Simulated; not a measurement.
# Fe2C2O6, r2SCAN: a self-consistent calculation at fixed positions

Program: an electronic-structure code (development build), plane waves with its own PAW datasets. The cell matches entry 9015555 of the Crystallography Open Database, at 0.980 times its volume per atom.

## Input

Lengths are in Å, energies in eV and positions fractional. Keys for the starting density, mixing and convergence are left out.

```yaml
crystal:
  lattice:
    - [2.16879702, 1.25215126, 4.23131455]
    - [-2.16879702, 1.25215126, 4.23131455]
    - [0.0, -2.50431246, 4.23131455]
  atoms:
    - { symbol: Fe, position: [0.0, 0.0, 0.0] }
    - { symbol: Fe, position: [0.5, 0.5, 0.5] }
    - { symbol: C, position: [0.25, 0.25, 0.25] }
    - { symbol: C, position: [0.75, 0.75, 0.75] }
    - { symbol: O, position: [0.5384, 0.9616, 0.25] }
    - { symbol: O, position: [0.25, 0.5384, 0.9616] }
    - { symbol: O, position: [0.9616, 0.25, 0.5384] }
    - { symbol: O, position: [0.4616, 0.0384, 0.75] }
    - { symbol: O, position: [0.75, 0.4616, 0.0384] }
    - { symbol: O, position: [0.0384, 0.75, 0.4616] }
kpoints:
  mp_grid: { grid: [5, 5, 5], shift: [0.0, 0.0, 0.0] }
magnetization:
  spin_polarized: false
scf:
  occupations: { method: fermi_dirac }
  lower_state_search: "off"
hamiltonian:
  pseudopotentials: { kind: paw }
  xc: r2scan
basis:
  ecutwfc: 500
```

## Result

- Free energy: -12881.5620 eV per cell, -1288.1562 eV per atom (its zero depends on the PAW datasets)
- Energy extrapolated to zero smearing: -12881.5618 eV per cell
- Valence electrons: 76
- k-points at the start of the run: 19
- Spin: not polarised

Electrons near each atom are the smooth valence density's integral over a sphere (radii in Å: Fe 1.40, C 1.06, O 0.95). The spheres may overlap, only waves up to 11 Å⁻¹ are summed, and the values aren't ionic charges.

| Atom | Electrons |
|---|---|
| Fe 1 | 17.46 |
| Fe 2 | 17.46 |
| C 3 | 6.44 |
| C 4 | 6.44 |
| O 5 | 6.19 |
| O 6 | 6.19 |
| O 7 | 6.19 |
| O 8 | 6.19 |
| O 9 | 6.19 |
| O 10 | 6.19 |

Long-wave Fourier components of the smooth valence density, as its integral over the cell times exp(-iG·r), in electrons:

| h k l | d, Å | Re | Im |
|---|---|---|---|
| 0 1 1 | 3.233 | 14.6 | 0.00 |
| 1 0 1 | 3.233 | 14.6 | 0.00 |
| 1 1 0 | 3.233 | 14.6 | 0.00 |
| 1 1 2 | 2.424 | 27.0 | 0.00 |
| 1 2 1 | 2.424 | 27.0 | 0.00 |
| 2 1 1 | 2.424 | 27.0 | 0.00 |
| 0 1 -1 | 2.169 | 11.6 | 0.00 |
| 1 0 -1 | 2.169 | 11.6 | 0.00 |
| 1 -1 0 | 2.169 | 11.6 | 0.00 |
| 2 2 2 | 2.116 | -4.33 | 0.00 |
| 0 1 2 | 1.930 | -14.0 | 0.00 |
| 1 0 2 | 1.930 | 14.0 | 0.00 |
| 1 2 0 | 1.930 | -14.0 | 0.00 |
| 0 2 1 | 1.930 | 14.0 | 0.00 |

This state isn't known to be the ground state.
